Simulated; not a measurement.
# Ag3Ca3As3, r2SCAN: a self-consistent calculation at fixed positions

Program: an electronic-structure code (development build), plane waves with its own PAW datasets. The cell is strained, with displaced atoms. It was generated, and needn't be a real material.

## Input

Lengths are in Å, energies in eV and positions fractional. Keys for the starting density, mixing and convergence are left out.

```yaml
crystal:
  lattice:
    - [7.011693, -0.106587, 0.115244]
    - [-3.598154, 5.99821, -0.161266]
    - [0.068308, -0.070936, 4.145168]
  atoms:
    - { symbol: Ag, position: [0.25044, 0.999061, 0.995612] }
    - { symbol: Ag, position: [0.749207, 0.748749, 0.014074] }
    - { symbol: Ag, position: [0.016835, 0.247968, 0.033353] }
    - { symbol: Ca, position: [0.588006, 0.991536, 0.519407] }
    - { symbol: Ca, position: [0.396418, 0.420578, 0.544255] }
    - { symbol: Ca, position: [0.988825, 0.584469, 0.511811] }
    - { symbol: As, position: [0.311764, 0.661004, 0.989685] }
    - { symbol: As, position: [0.667264, 0.332167, 0.997053] }
    - { symbol: As, position: [0.988637, 0.984935, 0.50243] }
kpoints:
  mp_grid: { grid: [3, 3, 4], shift: [0.0, 0.5, 0.5] }
magnetization:
  spin_polarized: false
scf:
  occupations: { method: fermi_dirac }
  lower_state_search: "off"
hamiltonian:
  pseudopotentials: { kind: paw }
  xc: r2scan
basis:
  ecutwfc: 500
```

## Result

- Free energy: -42877.7391 eV per cell, -4764.1932 eV per atom (its zero depends on the PAW datasets)
- Energy extrapolated to zero smearing: -42877.7389 eV per cell
- Valence electrons: 132
- k-points at the start of the run: 18
- Spin: not polarised

Electrons near each atom are the smooth valence density's integral over a sphere (radii in Å: Ag 1.40, Ca 1.40, As 1.40). The spheres may overlap, only waves up to 11 Å⁻¹ are summed, and the values aren't ionic charges.

| Atom | Electrons |
|---|---|
| Ag 1 | 18.23 |
| Ag 2 | 18.24 |
| Ag 3 | 18.24 |
| Ca 4 | 8.56 |
| Ca 5 | 8.58 |
| Ca 6 | 8.60 |
| As 7 | 14.38 |
| As 8 | 14.30 |
| As 9 | 14.35 |

Long-wave Fourier components of the smooth valence density, as the integral over the cell of the density times exp(-iG·r), in electrons:

| h k l | d, Å | Re | Im |
|---|---|---|---|
| 1 -1 0 | 6.116 | 12.1 | 0.14 |
| 1 0 0 | 5.958 | 13.0 | -1.69 |
| 0 1 0 | 5.940 | 10.4 | 1.73 |
| 0 0 1 | 4.142 | 36.3 | 0.46 |
| 1 -1 1 | 3.504 | -1.12 | -2.89 |
| 2 -1 0 | 3.503 | 15.4 | 16.4 |
| 1 -2 0 | 3.493 | 10.9 | -15.1 |
| 0 1 -1 | 3.453 | -2.38 | -0.47 |
| 1 0 1 | 3.417 | -1.12 | -7.53 |
| 1 1 0 | 3.404 | 9.15 | -12.5 |
| 1 0 -1 | 3.384 | -5.84 | 1.67 |
| 1 -1 -1 | 3.359 | -5.85 | -0.39 |
| 0 1 1 | 3.345 | -5.43 | -2.63 |
| 2 -2 0 | 3.058 | -1.03 | 3.69 |

This state isn't known to be the ground state.
